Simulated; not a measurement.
# Na2Cu2O6, r2SCAN: a self-consistent calculation at fixed positions

Program: an electronic-structure code (development build), plane waves with its own PAW datasets. The cell is a known structure type with other elements put in, at an estimated volume. It was generated, and needn't be a real material.

## Input

Lengths are in Å, energies in eV and positions fractional. Keys for the starting density, mixing and convergence are left out.

```yaml
crystal:
  lattice:
    - [3.83687932, 3.83687932, 0.0]
    - [0.0, 3.83687932, 3.83687932]
    - [3.83687932, 0.0, 3.83687932]
  atoms:
    - { symbol: Na, position: [0.0, 0.0, 0.0] }
    - { symbol: Na, position: [0.5, 0.5, 0.5] }
    - { symbol: Cu, position: [0.25, 0.25, 0.25] }
    - { symbol: Cu, position: [0.75, 0.75, 0.75] }
    - { symbol: O, position: [0.0, 0.5, 0.5] }
    - { symbol: O, position: [0.5, 0.0, 0.0] }
    - { symbol: O, position: [0.0, 0.5, 0.0] }
    - { symbol: O, position: [0.5, 0.0, 0.5] }
    - { symbol: O, position: [0.0, 0.0, 0.5] }
    - { symbol: O, position: [0.5, 0.5, 0.0] }
  symmetry: { detect: false, time_reversal: true }
kpoints:
  mp_grid: { grid: [4, 4, 4], shift: [0.0, 0.0, 0.0] }
magnetization:
  spin_polarized: true
scf:
  occupations: { method: fermi_dirac, width: 0.0536 }
  lower_state_search: "off"
hamiltonian:
  pseudopotentials: { kind: paw }
  xc: r2scan
basis:
  ecutwfc: 500
```

## Result

- Free energy: -19639.9772 eV per cell, -1963.9977 eV per atom (its zero depends on the PAW datasets)
- Energy extrapolated to zero smearing: -19639.9391 eV per cell
- Valence electrons: 92
- k-points at the start of the run: 36
- Spin: collinear
- Total spin moment of the cell: about 3.5 μB

Electrons near each atom are the smooth valence density's integral over a sphere (radii in Å: Na 1.40, Cu 1.40, O 0.95). The spheres may overlap, only waves up to 11 Å⁻¹ are summed, and the values aren't ionic charges. The spin moments are the program's own, from other spheres that don't overlap.

| Atom | Electrons | Spin moment, μB |
|---|---|---|
| Na 1 | 8.14 | -0.01 |
| Na 2 | 8.14 | -0.01 |
| Cu 3 | 19.68 | 0.01 |
| Cu 4 | 19.68 | 0.01 |
| O 5 | 5.50 | 0.53 |
| O 6 | 5.50 | 0.53 |
| O 7 | 5.50 | 0.53 |
| O 8 | 5.50 | 0.53 |
| O 9 | 5.50 | 0.53 |
| O 10 | 5.50 | 0.53 |

Long-wave Fourier components of the smooth valence density, as its integral over the cell times exp(-iG·r), in electrons:

| h k l | d, Å | Re | Im |
|---|---|---|---|
| 0 1 1 | 3.837 | -26.8 | 0.00 |
| 1 0 1 | 3.837 | -26.8 | 0.00 |
| 1 1 0 | 3.837 | -26.8 | 0.00 |
| 0 1 -1 | 2.713 | 31.8 | 0.00 |
| 1 0 -1 | 2.713 | 31.8 | 0.00 |
| 1 1 2 | 2.713 | 31.8 | 0.00 |
| 1 2 1 | 2.713 | 31.8 | 0.00 |
| 1 -1 0 | 2.713 | 31.8 | 0.00 |
| 2 1 1 | 2.713 | 31.8 | 0.00 |
| 0 0 2 | 2.215 | 7.26 | 0.00 |
| 0 2 0 | 2.215 | 7.26 | 0.00 |
| 2 0 0 | 2.215 | 7.26 | 0.00 |
| 2 2 2 | 2.215 | 7.26 | 0.00 |
| 0 2 2 | 1.918 | 48.9 | 0.00 |

This state isn't known to be the ground state.
